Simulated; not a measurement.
# Cr4Sn8, r2SCAN: a self-consistent calculation at fixed positions

Program: an electronic-structure code (development build), plane waves with its own PAW datasets. The cell is strained, with displaced atoms. It was generated, and needn't be a real material.

## Input

Lengths are in Å, energies in eV and positions fractional. Keys for the starting density, mixing and convergence are left out.

```yaml
crystal:
  lattice:
    - [0.037217, 5.513082, -0.044195]
    - [0.018627, -2.831789, 9.365916]
    - [4.846343, 2.788886, -0.003091]
  atoms:
    - { symbol: Cr, position: [0.135583, 0.25939, 0.024678] }
    - { symbol: Cr, position: [0.909748, 0.764621, 0.006022] }
    - { symbol: Cr, position: [0.16634, 0.260503, 0.491621] }
    - { symbol: Cr, position: [0.355548, 0.758689, 0.480364] }
    - { symbol: Sn, position: [0.432848, 0.838564, 0.957104] }
    - { symbol: Sn, position: [0.618928, 0.159827, 0.974254] }
    - { symbol: Sn, position: [0.825859, 0.678871, 0.498479] }
    - { symbol: Sn, position: [0.655945, 0.312534, 0.463072] }
    - { symbol: Sn, position: [0.838825, 0.00303, 0.312441] }
    - { symbol: Sn, position: [0.178996, 0.022785, 0.67335] }
    - { symbol: Sn, position: [0.418549, 0.504906, 0.170399] }
    - { symbol: Sn, position: [0.083856, 0.493504, 0.818225] }
kpoints:
  mp_grid: { grid: [4, 2, 4], shift: [0.0, 0.5, 0.5] }
magnetization:
  spin_polarized: false
scf:
  occupations: { method: fermi_dirac }
  lower_state_search: "off"
hamiltonian:
  pseudopotentials: { kind: paw }
  xc: r2scan
basis:
  ecutwfc: 500
```

## Result

- Free energy: -61834.6136 eV per cell, -5152.8845 eV per atom (its zero depends on the PAW datasets)
- Energy extrapolated to zero smearing: -61834.4300 eV per cell
- Valence electrons: 168
- k-points at the start of the run: 16
- Spin: not polarised

Electrons near each atom are the smooth valence density's integral over a sphere (radii in Å: Cr 1.40, Sn 1.40). The spheres may overlap, only waves up to 11 Å⁻¹ are summed, and the values aren't ionic charges.

| Atom | Electrons |
|---|---|
| Cr 1 | 13.36 |
| Cr 2 | 13.29 |
| Cr 3 | 13.43 |
| Cr 4 | 13.24 |
| Sn 5 | 12.30 |
| Sn 6 | 12.27 |
| Sn 7 | 12.25 |
| Sn 8 | 12.34 |
| Sn 9 | 12.29 |
| Sn 10 | 12.30 |
| Sn 11 | 12.27 |
| Sn 12 | 12.23 |

Long-wave Fourier components of the smooth valence density, as its integral over the cell times exp(-iG·r), in electrons:

| h k l | d, Å | Re | Im |
|---|---|---|---|
| 0 1 0 | 9.343 | 3.43 | -2.48 |
| 0 0 1 | 4.827 | 0.29 | -2.41 |
| 1 -1 1 | 4.674 | 6.14 | -7.94 |
| 0 2 0 | 4.671 | -27.3 | 2.22 |
| 1 0 1 | 4.651 | 14.1 | 9.73 |
| 1 -1 0 | 4.632 | 8.37 | 9.49 |
| 1 0 0 | 4.592 | 7.64 | -11.6 |
| 0 1 1 | 4.303 | -0.07 | 3.28 |
| 0 1 -1 | 4.275 | 3.49 | -1.79 |
| 1 -2 1 | 3.828 | -7.20 | -4.17 |
| 1 -2 0 | 3.815 | -8.34 | 4.63 |
| 1 1 1 | 3.791 | 1.63 | -0.77 |
| 1 1 0 | 3.749 | -6.48 | 1.12 |
| 0 2 1 | 3.371 | 6.76 | 5.69 |

This state isn't known to be the ground state.
